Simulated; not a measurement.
# Rb4Re4Se4, PBE with spin-orbit coupling: a self-consistent calculation at fixed positions

Program: an electronic-structure code (development build), plane waves with its own PAW datasets. The cell is a known structure type with other elements put in, then strained and with its atoms displaced. It was generated, and needn't be a real material.

## Input

Lengths are in Å, energies in eV and positions fractional. Keys for the starting density, mixing and convergence are left out.

```yaml
crystal:
  lattice:
    - [6.307613, -0.088597, -0.003924]
    - [-0.059961, 4.395814, 0.012475]
    - [-0.008118, 0.038127, 13.38752]
  atoms:
    - { symbol: Rb, position: [0.387585, 0.223241, 0.650889] }
    - { symbol: Rb, position: [0.129582, 0.737934, 0.152786] }
    - { symbol: Rb, position: [0.857609, 0.231471, 0.847869] }
    - { symbol: Rb, position: [0.615353, 0.725337, 0.355609] }
    - { symbol: Re, position: [0.921382, 0.269304, 0.533651] }
    - { symbol: Re, position: [0.580707, 0.730547, 0.034146] }
    - { symbol: Re, position: [0.418267, 0.263621, 0.964082] }
    - { symbol: Re, position: [0.071647, 0.752949, 0.461806] }
    - { symbol: Se, position: [0.177707, 0.25828, 0.382876] }
    - { symbol: Se, position: [0.31011, 0.748314, 0.883104] }
    - { symbol: Se, position: [0.679204, 0.228909, 0.125881] }
    - { symbol: Se, position: [0.826212, 0.751642, 0.632661] }
kpoints:
  mp_grid: { grid: [3, 4, 2], shift: [0.0, 0.5, 0.5] }
magnetization:
  noncollinear: true
  spin_orbit: true
scf:
  occupations: { method: fermi_dirac }
hamiltonian:
  pseudopotentials: { kind: paw_fr }
  xc: pbe
basis:
  ecutwfc: 420
```

## Result

- Free energy: -78524.5806 eV per cell, -6543.7150 eV per atom (its zero depends on the PAW datasets)
- Energy extrapolated to zero smearing: -78524.3528 eV per cell
- Valence electrons: 160
- k-points at the start of the run: 12
- Spin: spinor wavefunctions, with every site's spin moment under 0.01 μB

Electrons near each atom are the smooth valence density's integral over a sphere (radii in Å: Rb 1.40, Re 1.40, Se 1.40). The spheres may overlap, only waves up to 11 Å⁻¹ are summed, and the values aren't ionic charges.

| Atom | Electrons |
|---|---|
| Rb 1 | 7.47 |
| Rb 2 | 7.48 |
| Rb 3 | 7.50 |
| Rb 4 | 7.49 |
| Re 5 | 13.63 |
| Re 6 | 13.64 |
| Re 7 | 13.66 |
| Re 8 | 13.65 |
| Se 9 | 15.16 |
| Se 10 | 15.12 |
| Se 11 | 15.06 |
| Se 12 | 15.03 |

Long-wave Fourier components of the smooth valence density, as its integral over the cell times exp(-iG·r), in electrons:

| h k l | d, Å | Re | Im |
|---|---|---|---|
| 0 0 1 | 13.387 | 0.12 | 0.39 |
| 0 0 2 | 6.694 | 39.9 | 1.05 |
| 1 0 0 | 6.306 | 0.51 | 0.43 |
| 1 0 -1 | 5.707 | -47.7 | -0.83 |
| 1 0 1 | 5.702 | -49.9 | 0.14 |
| 1 0 -2 | 4.592 | -40.9 | -3.61 |
| 1 0 2 | 4.587 | 40.3 | -2.39 |
| 0 0 3 | 4.463 | 1.02 | -2.35 |
| 0 1 0 | 4.394 | -2.14 | 0.24 |
| 0 1 1 | 4.182 | -7.40 | 2.59 |
| 0 1 -1 | 4.168 | 8.43 | -0.20 |
| 0 1 2 | 3.683 | -3.42 | -3.24 |
| 0 1 -2 | 3.664 | -2.87 | 1.68 |
| 1 -1 0 | 3.653 | -0.79 | -0.51 |

A later search on this cell and these settings reached a state 1.4 meV per atom lower, so the state above isn't the ground state.
